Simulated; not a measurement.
# Na4Ag2As2, a composed functional: a self-consistent calculation at fixed positions

Program: an electronic-structure code (development build), plane waves with its own PAW datasets. The cell is disordered. It was generated, and needn't be a real material.

## Input

Lengths are in Å, energies in eV and positions fractional. Keys for the starting density, mixing and convergence are left out.

```yaml
crystal:
  lattice:
    - [7.08257, -0.532046, 0.697996]
    - [0.035057, 4.72907, 1.160086]
    - [-0.132467, -1.549329, 5.360598]
  atoms:
    - { symbol: Na, position: [0.577471, 0.056233, 0.682961] }
    - { symbol: Na, position: [0.618574, 0.557551, 0.320189] }
    - { symbol: Na, position: [0.009719, 0.802535, 0.425194] }
    - { symbol: Na, position: [0.132825, 0.323622, 0.700824] }
    - { symbol: Ag, position: [0.22501, 0.83486, 0.946174] }
    - { symbol: Ag, position: [0.838978, 0.110571, 0.063298] }
    - { symbol: As, position: [0.737606, 0.571548, 0.823302] }
    - { symbol: As, position: [0.35612, 0.119719, 0.303483] }
kpoints:
  mp_grid: { grid: [3, 4, 3], shift: [0.0, 0.5, 0.5] }
magnetization:
  spin_polarized: false
scf:
  occupations: { method: fermi_dirac, width: 0.0548 }
  lower_state_search: "off"
hamiltonian:
  pseudopotentials: { kind: paw }
  xc: { exchange: r2scan, correlation: pbe }
basis:
  ecutwfc: 500
```

## Result

- Free energy: -30889.9533 eV per cell, -3861.2442 eV per atom (its zero depends on the PAW datasets)
- Energy extrapolated to zero smearing: -30889.9525 eV per cell
- Valence electrons: 104
- k-points at the start of the run: 18
- Spin: not polarised

Electrons near each atom are the smooth valence density's integral over a sphere (radii in Å: Na 1.40, Ag 1.40, As 1.40). The spheres may overlap, only waves up to 11 Å⁻¹ are summed, and the values aren't ionic charges.

| Atom | Electrons |
|---|---|
| Na 1 | 8.36 |
| Na 2 | 8.33 |
| Na 3 | 8.30 |
| Na 4 | 8.33 |
| Ag 5 | 17.96 |
| Ag 6 | 17.92 |
| As 7 | 13.96 |
| As 8 | 13.97 |

Long-wave Fourier components of the smooth valence density, as the integral over the cell of the density times exp(-iG·r), in electrons:

| h k l | d, Å | Re | Im |
|---|---|---|---|
| 1 0 0 | 7.102 | 2.68 | 3.31 |
| 0 0 1 | 5.554 | 16.5 | 2.44 |
| 0 1 0 | 4.862 | 17.4 | 0.83 |
| 1 0 1 | 4.579 | 5.25 | 9.51 |
| 1 0 -1 | 4.197 | 12.2 | 0.51 |
| 1 -1 0 | 4.086 | -2.38 | -19.1 |
| 1 1 0 | 3.942 | 6.04 | -10.0 |
| 0 1 -1 | 3.728 | 14.6 | 14.7 |
| 0 1 1 | 3.592 | 3.02 | -6.85 |
| 2 0 0 | 3.551 | -22.3 | -3.35 |
| 1 -1 1 | 3.430 | -17.9 | -0.84 |
| 1 1 1 | 3.244 | 30.5 | -18.0 |
| 1 1 -1 | 3.186 | 20.1 | -0.25 |
| 1 -1 -1 | 3.168 | -5.44 | 17.4 |

This state isn't known to be the ground state.
